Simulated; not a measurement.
# BaGaHSn, r2SCAN: a self-consistent calculation at fixed positions

Program: an electronic-structure code (development build), plane waves with its own PAW datasets. The cell matches entry 4124016 of the Crystallography Open Database, at 0.995 times its volume per atom.

## Input

Lengths are in Å, energies in eV and positions fractional. Keys for the starting density, mixing and convergence are left out.

```yaml
crystal:
  lattice:
    - [4.55113, 0.0, 0.0]
    - [-2.275565, 3.941394, 0.0]
    - [0.0, 0.0, 5.288854]
  atoms:
    - { symbol: Ba, position: [0.0, 0.0, 0.0] }
    - { symbol: Ga, position: [0.6667, 0.3333, 0.5509] }
    - { symbol: H, position: [0.6667, 0.3333, 0.8737] }
    - { symbol: Sn, position: [0.3333, 0.6667, 0.4424] }
kpoints:
  mp_grid: { grid: [5, 5, 4], shift: [0.0, 0.0, 0.5] }
magnetization:
  spin_polarized: false
scf:
  occupations: { method: fermi_dirac }
  lower_state_search: "off"
hamiltonian:
  pseudopotentials: { kind: paw }
  xc: r2scan
basis:
  ecutwfc: 500
```

## Result

- Free energy: -15811.7453 eV per cell, -3952.9363 eV per atom (its zero depends on the PAW datasets)
- Energy extrapolated to zero smearing: -15811.7442 eV per cell
- Valence electrons: 38
- k-points at the start of the run: 30
- Spin: not polarised

Electrons near each atom are the smooth valence density's integral over a sphere (radii in Å: Ba 1.40, Ga 1.40, H 0.66, Sn 1.40). The spheres may overlap, only waves up to 11 Å⁻¹ are summed, and the values aren't ionic charges.

| Atom | Electrons |
|---|---|
| Ba 1 | 7.33 |
| Ga 2 | 12.09 |
| H 3 | 0.68 |
| Sn 4 | 12.41 |

Long-wave Fourier components of the smooth valence density, as its integral over the cell times exp(-iG·r), in electrons:

| h k l | d, Å | Re | Im |
|---|---|---|---|
| 0 0 1 | 5.289 | -14.2 | 0.11 |
| 1 -1 0 | 3.941 | -5.59 | -0.95 |
| 1 0 0 | 3.941 | -5.58 | 0.95 |
| 0 1 0 | 3.941 | -5.58 | -0.95 |
| 1 -1 1 | 3.160 | 17.6 | 0.12 |
| 1 -1 -1 | 3.160 | 6.22 | 0.52 |
| 1 0 1 | 3.160 | 6.21 | -0.52 |
| 1 0 -1 | 3.160 | 17.6 | -0.12 |
| 0 1 1 | 3.160 | 17.6 | 0.12 |
| 0 1 -1 | 3.160 | 6.21 | 0.52 |
| 0 0 2 | 2.644 | 14.7 | 0.39 |
| 2 -1 0 | 2.276 | 16.0 | 0.00 |
| 1 -2 0 | 2.276 | 16.0 | 0.00 |
| 1 1 0 | 2.276 | 16.0 | 0.00 |

This state isn't known to be the ground state.
